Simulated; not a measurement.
# Si4Hf4Pt4, a composed functional: a self-consistent calculation at fixed positions

Program: an electronic-structure code (development build), plane waves with its own PAW datasets. The cell is strained, with displaced atoms. It was generated, and needn't be a real material.

## Input

Lengths are in Å, energies in eV and positions fractional. Keys for the starting density, mixing and convergence are left out.

```yaml
crystal:
  lattice:
    - [6.734593, -0.010028, -0.031134]
    - [-0.005946, 3.998244, 0.004484]
    - [-0.035684, 0.008668, 7.725747]
  atoms:
    - { symbol: Si, position: [0.824217, 0.289795, 0.628652] }
    - { symbol: Si, position: [0.764051, 0.708628, 0.077245] }
    - { symbol: Si, position: [0.256199, 0.28371, 0.877635] }
    - { symbol: Si, position: [0.291093, 0.774851, 0.356178] }
    - { symbol: Hf, position: [0.063707, 0.286008, 0.138963] }
    - { symbol: Hf, position: [0.524783, 0.755236, 0.707581] }
    - { symbol: Hf, position: [0.550143, 0.195365, 0.334104] }
    - { symbol: Hf, position: [0.008587, 0.692397, 0.825843] }
    - { symbol: Pt, position: [0.169324, 0.286535, 0.575446] }
    - { symbol: Pt, position: [0.364559, 0.834887, 0.085015] }
    - { symbol: Pt, position: [0.634493, 0.240439, 0.982525] }
    - { symbol: Pt, position: [0.859413, 0.706315, 0.459729] }
kpoints:
  mp_grid: { grid: [3, 5, 3], shift: [0.0, 0.5, 0.0] }
magnetization:
  spin_polarized: false
scf:
  occupations: { method: fermi_dirac }
  lower_state_search: "off"
hamiltonian:
  pseudopotentials: { kind: paw }
  xc: { exchange: r2scan, correlation: pbesol }
basis:
  ecutwfc: 500
```

## Result

- Free energy: -115753.4391 eV per cell, -9646.1199 eV per atom (its zero depends on the PAW datasets)
- Energy extrapolated to zero smearing: -115753.3728 eV per cell
- Valence electrons: 192
- k-points at the start of the run: 23
- Spin: not polarised

Electrons near each atom are the smooth valence density's integral over a sphere (radii in Å: Si 1.40, Hf 1.40, Pt 1.40). The spheres may overlap, only waves up to 11 Å⁻¹ are summed, and the values aren't ionic charges.

| Atom | Electrons |
|---|---|
| Si 1 | 4.21 |
| Si 2 | 4.04 |
| Si 3 | 4.09 |
| Si 4 | 3.96 |
| Hf 5 | 24.03 |
| Hf 6 | 23.76 |
| Hf 7 | 23.97 |
| Hf 8 | 24.27 |
| Pt 9 | 17.18 |
| Pt 10 | 17.49 |
| Pt 11 | 17.43 |
| Pt 12 | 17.22 |

Long-wave Fourier components of the smooth valence density, as the integral over the cell of the density times exp(-iG·r), in electrons:

| h k l | d, Å | Re | Im |
|---|---|---|---|
| 0 0 1 | 7.726 | 8.96 | 2.76 |
| 1 0 0 | 6.734 | -2.88 | -1.45 |
| 1 0 -1 | 5.100 | 7.14 | -15.5 |
| 1 0 1 | 5.053 | 3.82 | -0.97 |
| 0 1 0 | 3.998 | -4.58 | -1.57 |
| 0 0 2 | 3.863 | -2.95 | -8.84 |
| 0 1 1 | 3.554 | -42.5 | -15.4 |
| 0 1 -1 | 3.548 | 46.7 | 8.60 |
| 1 -1 0 | 3.442 | -19.4 | -1.94 |
| 1 1 0 | 3.433 | -32.0 | 0.15 |
| 2 0 0 | 3.367 | 47.5 | -28.3 |
| 1 0 -2 | 3.364 | 36.8 | 8.84 |
| 1 0 2 | 3.337 | -17.8 | -0.82 |
| 1 -1 -1 | 3.152 | -19.4 | -7.30 |

This state isn't known to be the ground state.
